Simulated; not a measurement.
# Sm2Te2, r2SCAN: a self-consistent calculation at fixed positions

Program: an electronic-structure code (development build), plane waves with its own PAW datasets. The cell is a known structure type with other elements put in, at an estimated volume. It was generated, and needn't be a real material.

## Input

Lengths are in Å, energies in eV and positions fractional. Keys for the starting density, mixing and convergence are left out.

```yaml
crystal:
  lattice:
    - [6.70107781, 3.35053891, 3.35053891]
    - [3.35053891, 6.70107781, 3.35053891]
    - [3.35053891, 3.35053891, 6.70107781]
  atoms:
    - { symbol: Sm, position: [0.0, 0.0, 0.0], spin: 6.0 }
    - { symbol: Sm, position: [0.5, 0.5, 0.5], spin: 6.0 }
    - { symbol: Te, position: [0.25, 0.25, 0.25] }
    - { symbol: Te, position: [0.75, 0.75, 0.75] }
kpoints:
  mp_grid: { grid: [5, 5, 5], shift: [0.5, 0.5, 0.5] }
magnetization:
  spin_polarized: true
scf:
  occupations: { method: gaussian, width: 0.0604 }
hamiltonian:
  pseudopotentials: { kind: paw }
  xc: r2scan
basis:
  ecutwfc: 500
```

## Result

- Free energy: -30513.8041 eV per cell, -7628.4510 eV per atom (its zero depends on the PAW datasets)
- Energy extrapolated to zero smearing: -30513.8019 eV per cell
- Valence electrons: 64
- k-points at the start of the run: 19
- Spin: collinear
- Total spin moment of the cell: about 12.0 μB

Electrons near each atom are the smooth valence density's integral over a sphere (radii in Å: Sm 1.40, Te 1.40). The spheres may overlap, only waves up to 11 Å⁻¹ are summed, and the values aren't ionic charges. The spin moments are the program's own, from other spheres that don't overlap.

| Atom | Electrons | Spin moment, μB |
|---|---|---|
| Sm 1 | 13.69 | 5.87 |
| Sm 2 | 13.69 | 5.87 |
| Te 3 | 14.22 | -0.07 |
| Te 4 | 14.22 | -0.07 |

Long-wave Fourier components of the smooth valence density, as its integral over the cell times exp(-iG·r), in electrons:

| h k l | d, Å | Re | Im |
|---|---|---|---|
| 2 2 2 | 3.869 | -1.48 | 0.00 |
| 0 1 1 | 3.869 | -1.48 | 0.00 |
| 1 0 1 | 3.869 | -1.48 | 0.00 |
| 1 1 0 | 3.869 | -1.48 | 0.00 |
| 1 1 2 | 3.350 | 40.0 | 0.00 |
| 1 2 1 | 3.350 | 40.0 | 0.00 |
| 2 1 1 | 3.350 | 40.0 | 0.00 |
| 2 3 3 | 2.369 | 28.3 | 0.00 |
| 3 2 3 | 2.369 | 28.3 | 0.00 |
| 3 3 2 | 2.369 | 28.3 | 0.00 |
| 0 1 -1 | 2.369 | 28.3 | 0.00 |
| 1 0 -1 | 2.369 | 28.3 | 0.00 |
| 1 -1 0 | 2.369 | 28.3 | 0.00 |
| 3 3 4 | 2.021 | -1.14 | 0.00 |

This state isn't known to be the ground state. An open f shell has many self-consistent states, and a run often ends in a higher one.
